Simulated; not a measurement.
# RhHf, PBE with spin-orbit coupling: a self-consistent calculation at fixed positions

Program: an electronic-structure code (development build), plane waves with its own PAW datasets. The cell matches entry 1522742 of the Crystallography Open Database, at 1.041 times its volume per atom.

## Input

Lengths are in Å, energies in eV and positions fractional. Keys for the starting density, mixing and convergence are left out.

```yaml
crystal:
  lattice:
    - [3.27084164, 0.0, 0.0]
    - [0.0, 3.27084164, 0.0]
    - [0.0, 0.0, 3.27084164]
  atoms:
    - { symbol: Rh, position: [0.5, 0.5, 0.5], spin: 1, spin_axis: [0.33394, -0.17063, -0.92702] }
    - { symbol: Hf, position: [0.0, 0.0, 0.0] }
kpoints:
  mp_grid: { grid: [6, 6, 6], shift: [0.0, 0.0, 0.0] }
magnetization:
  noncollinear: true
  spin_orbit: true
scf:
  occupations: { method: gaussian, width: 0.0174 }
hamiltonian:
  pseudopotentials: { kind: paw_fr }
  xc: pbe
basis:
  ecutwfc: 420
```

## Result

- Free energy: -22146.4022 eV per cell, -11073.2011 eV per atom (its zero depends on the PAW datasets)
- Energy extrapolated to zero smearing: -22146.4021 eV per cell
- Valence electrons: 43
- k-points at the start of the run: 112
- Spin: spinor wavefunctions
- Total spin moment of the cell: about (0.0, 0.0, 0.0) μB

Electrons near each atom are the smooth valence density's integral over a sphere (radii in Å: Rh 1.40, Hf 1.40). The spheres may overlap, only waves up to 11 Å⁻¹ are summed, and the values aren't ionic charges. The spin moments are the program's own, under a smooth weight round each atom that overlaps its neighbours', so an atom can show some of a neighbour's spin and they needn't add up to the total.

| Atom | Electrons | Spin moment (x, y, z), μB |
|---|---|---|
| Rh 1 | 16.39 | 0.00, 0.00, 0.00 |
| Hf 2 | 24.01 | -0.01, 0.00, 0.02 |

Long-wave Fourier components of the smooth valence density, as its integral over the cell times exp(-iG·r), in electrons:

| h k l | d, Å | Re | Im |
|---|---|---|---|
| 0 0 1 | 3.271 | 6.82 | 0.00 |
| 0 1 0 | 3.271 | 6.82 | 0.00 |
| 1 0 0 | 3.271 | 6.82 | 0.00 |
| 0 1 1 | 2.313 | 22.2 | 0.00 |
| 0 1 -1 | 2.313 | 22.2 | 0.00 |
| 1 0 1 | 2.313 | 22.2 | 0.00 |
| 1 0 -1 | 2.313 | 22.2 | 0.00 |
| 1 1 0 | 2.313 | 22.2 | 0.00 |
| 1 -1 0 | 2.313 | 22.2 | 0.00 |
| 1 1 1 | 1.888 | 5.34 | 0.00 |
| 1 1 -1 | 1.888 | 5.34 | 0.00 |
| 1 -1 1 | 1.888 | 5.34 | 0.00 |
| 1 -1 -1 | 1.888 | 5.34 | 0.00 |
| 0 0 2 | 1.635 | 13.7 | 0.00 |

This state isn't known to be the ground state.
